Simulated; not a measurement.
# Ba8H8Br8Cl, a composed functional: a self-consistent calculation at fixed positions

Program: an electronic-structure code (development build), plane waves with its own PAW datasets. The cell is a crystal's, with a point defect. It was generated, and needn't be a real material.

## Input

Lengths are in Å, energies in eV and positions fractional. Keys for the starting density, mixing and convergence are left out.

```yaml
crystal:
  lattice:
    - [4.44985, 0.001491, -7.266187]
    - [0.011751, 8.894934, 0.005367]
    - [4.453136, 0.01026, 7.268199]
  atoms:
    - { symbol: Ba, position: [0.398806, 0.248332, 0.604984] }
    - { symbol: Ba, position: [0.393021, 0.752688, 0.607754] }
    - { symbol: Ba, position: [0.891905, 0.249586, 0.112418] }
    - { symbol: Ba, position: [0.892457, 0.754083, 0.111992] }
    - { symbol: Ba, position: [0.355006, 0.997198, 0.137389] }
    - { symbol: Ba, position: [0.359737, 0.505424, 0.138586] }
    - { symbol: Ba, position: [0.855287, 0.997013, 0.636619] }
    - { symbol: Ba, position: [0.856089, 0.500877, 0.640225] }
    - { symbol: H, position: [0.001817, 0.996138, 0.99842] }
    - { symbol: H, position: [0.995025, 0.501154, 0.99572] }
    - { symbol: H, position: [0.495919, 0.996709, 0.499412] }
    - { symbol: H, position: [0.498869, 0.504972, 0.50009] }
    - { symbol: H, position: [0.245565, 0.251265, 0.245941] }
    - { symbol: H, position: [0.247823, 0.750746, 0.244496] }
    - { symbol: H, position: [0.741388, 0.248983, 0.748279] }
    - { symbol: H, position: [0.76035, 0.747966, 0.745487] }
    - { symbol: Br, position: [0.170595, 0.2461, 0.823201] }
    - { symbol: Br, position: [0.170551, 0.756763, 0.819954] }
    - { symbol: Br, position: [0.678727, 0.241522, 0.323585] }
    - { symbol: Br, position: [0.67536, 0.752472, 0.321778] }
    - { symbol: Br, position: [0.077299, 0.99725, 0.42097] }
    - { symbol: Br, position: [0.076309, 0.50338, 0.427018] }
    - { symbol: Br, position: [0.571179, 0.001525, 0.920724] }
    - { symbol: Br, position: [0.576746, 0.500405, 0.923593] }
    - { symbol: Cl, position: [0.214959, 0.034695, 0.720073] }
kpoints:
  mp_grid: { grid: [3, 2, 3], shift: [0.5, 0.0, 0.0] }
magnetization:
  spin_polarized: false
scf:
  occupations: { method: gaussian, width: 0.0354 }
  lower_state_search: "off"
hamiltonian:
  pseudopotentials: { kind: paw }
  xc: { exchange: { b88: 0.17, rpbe: 0.83 }, correlation: lyp }
total_charge: -1
basis:
  ecutwfc: 420
```

## Result

- Free energy: -71204.4526 eV per cell, -2848.1781 eV per atom (its zero depends on the PAW datasets)
- Energy extrapolated to zero smearing: -71204.4526 eV per cell
- Valence electrons: 152
- k-points at the start of the run: 10
- Spin: not polarised

Electrons near each atom are the smooth valence density's integral over a sphere (radii in Å: Ba 1.40, H 0.66, Br 1.40, Cl 1.28). The spheres may overlap, only waves up to 11 Å⁻¹ are summed, and the values aren't ionic charges.

| Atom | Electrons |
|---|---|
| Ba 1 | 7.41 |
| Ba 2 | 7.39 |
| Ba 3 | 7.38 |
| Ba 4 | 7.39 |
| Ba 5 | 7.39 |
| Ba 6 | 7.38 |
| Ba 7 | 7.42 |
| Ba 8 | 7.38 |
| H 9 | 0.66 |
| H 10 | 0.66 |
| H 11 | 0.67 |
| H 12 | 0.67 |
| H 13 | 0.66 |
| H 14 | 0.67 |
| H 15 | 0.67 |
| H 16 | 0.67 |
| Br 17 | 6.44 |
| Br 18 | 6.25 |
| Br 19 | 6.21 |
| Br 20 | 6.22 |
| Br 21 | 6.38 |
| Br 22 | 6.20 |
| Br 23 | 6.24 |
| Br 24 | 6.20 |
| Cl 25 | 6.79 |

Long-wave Fourier components of the smooth valence density, as its integral over the cell times exp(-iG·r), in electrons:

| h k l | d, Å | Re | Im |
|---|---|---|---|
| 0 1 0 | 8.895 | 7.74 | -0.46 |
| 0 0 1 | 7.593 | -1.55 | 6.06 |
| 1 0 0 | 7.590 | 1.53 | -5.84 |
| 1 0 -1 | 7.267 | -13.0 | -0.05 |
| 0 1 1 | 5.784 | 0.27 | 5.47 |
| 1 1 0 | 5.779 | 0.57 | -5.93 |
| 1 -1 0 | 5.769 | 1.99 | -5.88 |
| 0 1 -1 | 5.767 | -2.52 | -5.22 |
| 1 -1 -1 | 5.631 | -6.31 | -1.14 |
| 1 1 -1 | 5.624 | -5.58 | 0.76 |
| 1 0 1 | 4.452 | 4.96 | 1.01 |
| 0 2 0 | 4.447 | 4.93 | -2.14 |
| 1 0 -2 | 4.256 | -0.45 | 4.04 |
| 2 0 -1 | 4.255 | -1.88 | 4.02 |

This state isn't known to be the ground state.
